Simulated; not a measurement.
# TmY, PBE: a self-consistent calculation at fixed positions

Program: an electronic-structure code (development build), plane waves with its own PAW datasets. The cell is a known structure type with other elements put in, then strained and with its atoms displaced. It was generated, and needn't be a real material.

## Input

Lengths are in Å, energies in eV and positions fractional. Keys for the starting density, mixing and convergence are left out.

```yaml
crystal:
  lattice:
    - [3.580583, 0.039323, 0.048694]
    - [0.039323, 3.656523, 0.116265]
    - [0.048694, 0.116265, 3.701761]
  atoms:
    - { symbol: Tm, position: [0.52282, 0.48019, 0.529362] }
    - { symbol: "Y", position: [0.99209, 0.995351, 0.991488] }
kpoints:
  mp_grid: { grid: [5, 5, 5], shift: [0.0, 0.5, 0.0] }
magnetization:
  spin_polarized: false
scf:
  occupations: { method: fermi_dirac }
  lower_state_search: "off"
hamiltonian:
  pseudopotentials: { kind: paw }
  xc: pbe
basis:
  ecutwfc: 420
```

## Result

- Free energy: -16759.2683 eV per cell, -8379.6341 eV per atom (its zero depends on the PAW datasets)
- Energy extrapolated to zero smearing: -16759.1150 eV per cell
- Valence electrons: 34
- k-points at the start of the run: 63
- Spin: not polarised

Electrons near each atom are the smooth valence density's integral over a sphere (radii in Å: Tm 1.40, Y 1.40). The spheres may overlap, only waves up to 11 Å⁻¹ are summed, and the values aren't ionic charges.

| Atom | Electrons |
|---|---|
| Tm 1 | 21.13 |
| Y 2 | 9.17 |

Long-wave Fourier components of the smooth valence density, as its integral over the cell times exp(-iG·r), in electrons:

| h k l | d, Å | Re | Im |
|---|---|---|---|
| 0 0 1 | 3.695 | -10.7 | 3.57 |
| 0 1 0 | 3.651 | -10.9 | -1.98 |
| 1 0 0 | 3.579 | -10.8 | 2.78 |
| 0 1 1 | 2.682 | 19.2 | -0.51 |
| 1 0 1 | 2.605 | 18.0 | -4.21 |
| 1 1 0 | 2.582 | 18.6 | 0.07 |
| 1 0 -1 | 2.538 | 18.4 | 0.57 |
| 1 -1 0 | 2.530 | 17.8 | -3.66 |
| 0 1 -1 | 2.519 | 17.6 | 4.19 |
| 1 1 1 | 2.182 | -9.04 | 2.99 |
| 1 -1 -1 | 2.113 | -9.06 | 0.93 |
| 1 -1 1 | 2.063 | -7.78 | 5.46 |
| 1 1 -1 | 2.057 | -8.80 | -1.90 |
| 0 0 2 | 1.848 | 12.5 | -3.64 |

This state isn't known to be the ground state.
